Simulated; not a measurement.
# Ge4Hf4, r2SCAN: a self-consistent calculation at fixed positions

Program: an electronic-structure code (development build), plane waves with its own PAW datasets. The cell is a known structure type with other elements put in, then strained and with its atoms displaced. It was generated, and needn't be a real material.

## Input

Lengths are in Å, energies in eV and positions fractional. Keys for the starting density, mixing and convergence are left out.

```yaml
crystal:
  lattice:
    - [5.174149, 0.002455, 0.015552]
    - [0.002455, 5.214238, 0.015269]
    - [0.015552, 0.015269, 5.228205]
  atoms:
    - { symbol: Ge, position: [0.85298, 0.83695, 0.826862] }
    - { symbol: Ge, position: [0.647687, 0.164558, 0.347447] }
    - { symbol: Ge, position: [0.331168, 0.659453, 0.146982] }
    - { symbol: Ge, position: [0.173837, 0.335133, 0.669569] }
    - { symbol: Hf, position: [0.131139, 0.151149, 0.151249] }
    - { symbol: Hf, position: [0.355154, 0.846352, 0.667388] }
    - { symbol: Hf, position: [0.667737, 0.341731, 0.837665] }
    - { symbol: Hf, position: [0.837228, 0.64149, 0.362891] }
kpoints:
  mp_grid: { grid: [4, 4, 4], shift: [0.5, 0.0, 0.0] }
magnetization:
  spin_polarized: false
scf:
  occupations: { method: fermi_dirac }
  lower_state_search: "off"
hamiltonian:
  pseudopotentials: { kind: paw }
  xc: r2scan
basis:
  ecutwfc: 500
```

## Result

- Free energy: -80147.0608 eV per cell, -10018.3826 eV per atom (its zero depends on the PAW datasets)
- Energy extrapolated to zero smearing: -80146.9756 eV per cell
- Valence electrons: 160
- k-points at the start of the run: 32
- Spin: not polarised

Electrons near each atom are the smooth valence density's integral over a sphere (radii in Å: Ge 1.40, Hf 1.40). The spheres may overlap, only waves up to 11 Å⁻¹ are summed, and the values aren't ionic charges.

| Atom | Electrons |
|---|---|
| Ge 1 | 13.31 |
| Ge 2 | 13.27 |
| Ge 3 | 13.20 |
| Ge 4 | 13.28 |
| Hf 5 | 24.11 |
| Hf 6 | 24.17 |
| Hf 7 | 24.16 |
| Hf 8 | 24.13 |

Long-wave Fourier components of the smooth valence density, as its integral over the cell times exp(-iG·r), in electrons:

| h k l | d, Å | Re | Im |
|---|---|---|---|
| 0 0 1 | 5.228 | -0.85 | 5.09 |
| 0 1 0 | 5.214 | -0.76 | -1.46 |
| 1 0 0 | 5.174 | 1.76 | 2.48 |
| 0 1 1 | 3.703 | 0.38 | -15.4 |
| 1 0 1 | 3.689 | 3.38 | -22.5 |
| 0 1 -1 | 3.681 | 3.98 | -17.2 |
| 1 1 0 | 3.674 | 2.23 | -20.4 |
| 1 -1 0 | 3.671 | -1.99 | -15.9 |
| 1 0 -1 | 3.667 | 2.94 | 13.0 |
| 1 1 1 | 3.018 | 21.5 | 11.2 |
| 1 -1 1 | 3.005 | 16.7 | -10.9 |
| 1 -1 -1 | 3.004 | 14.1 | 20.3 |
| 1 1 -1 | 2.994 | 23.3 | -14.4 |
| 0 0 2 | 2.614 | -37.8 | 0.72 |

This state isn't known to be the ground state.
